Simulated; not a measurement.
# Cl2N2Zr2, r2SCAN: a self-consistent calculation at fixed positions

Program: an electronic-structure code (development build), plane waves with its own PAW datasets. The cell is strained, with displaced atoms. It was generated, and needn't be a real material.

## Input

Lengths are in Å, energies in eV and positions fractional. Keys for the starting density, mixing and convergence are left out.

```yaml
crystal:
  lattice:
    - [1.883579, 3.159438, 0.006911]
    - [-1.813128, 3.118763, 0.009939]
    - [-0.031233, -2.067835, 9.282958]
  atoms:
    - { symbol: Cl, position: [0.424672, 0.357759, 0.159447] }
    - { symbol: Cl, position: [0.596785, 0.676555, 0.862306] }
    - { symbol: "N", position: [0.179342, 0.241641, 0.612273] }
    - { symbol: "N", position: [0.788511, 0.820724, 0.389409] }
    - { symbol: Zr, position: [0.044349, 0.225503, 0.36651] }
    - { symbol: Zr, position: [0.849895, 0.864442, 0.651968] }
kpoints:
  mp_grid: { grid: [6, 6, 2], shift: [0.0, 0.5, 0.5] }
magnetization:
  spin_polarized: false
scf:
  occupations: { method: fermi_dirac }
  lower_state_search: "off"
hamiltonian:
  pseudopotentials: { kind: paw }
  xc: r2scan
basis:
  ecutwfc: 500
```

## Result

- Free energy: -11337.9151 eV per cell, -1889.6525 eV per atom (its zero depends on the PAW datasets)
- Energy extrapolated to zero smearing: -11337.9151 eV per cell
- Valence electrons: 48
- k-points at the start of the run: 36
- Spin: not polarised

Electrons near each atom are the smooth valence density's integral over a sphere (radii in Å: Cl 1.28, N 1.02, Zr 1.40). The spheres may overlap, only waves up to 11 Å⁻¹ are summed, and the values aren't ionic charges.

| Atom | Electrons |
|---|---|
| Cl 1 | 6.24 |
| Cl 2 | 6.21 |
| N 3 | 5.06 |
| N 4 | 5.10 |
| Zr 5 | 10.39 |
| Zr 6 | 10.14 |

Long-wave Fourier components of the smooth valence density, as the integral over the cell of the density times exp(-iG·r), in electrons:

| h k l | d, Å | Re | Im |
|---|---|---|---|
| 0 0 1 | 9.289 | -13.1 | 0.25 |
| 0 0 2 | 4.644 | -5.22 | 0.85 |
| 1 0 0 | 3.196 | 5.70 | 4.02 |
| 0 1 0 | 3.136 | 2.69 | -1.37 |
| 1 0 -1 | 3.133 | -7.86 | -0.96 |
| 1 1 -1 | 3.117 | 6.90 | 1.64 |
| 0 0 3 | 3.096 | 7.55 | -0.58 |
| 0 1 -1 | 3.074 | 1.98 | -0.17 |
| 1 1 0 | 3.065 | -7.95 | 0.43 |
| 1 0 1 | 2.921 | -14.3 | -1.90 |
| 0 1 1 | 2.878 | -13.7 | 4.15 |
| 1 1 -2 | 2.856 | -13.6 | -1.65 |
| 1 0 -2 | 2.784 | 4.19 | -2.45 |
| 1 1 1 | 2.741 | 4.53 | -1.86 |

This state isn't known to be the ground state.
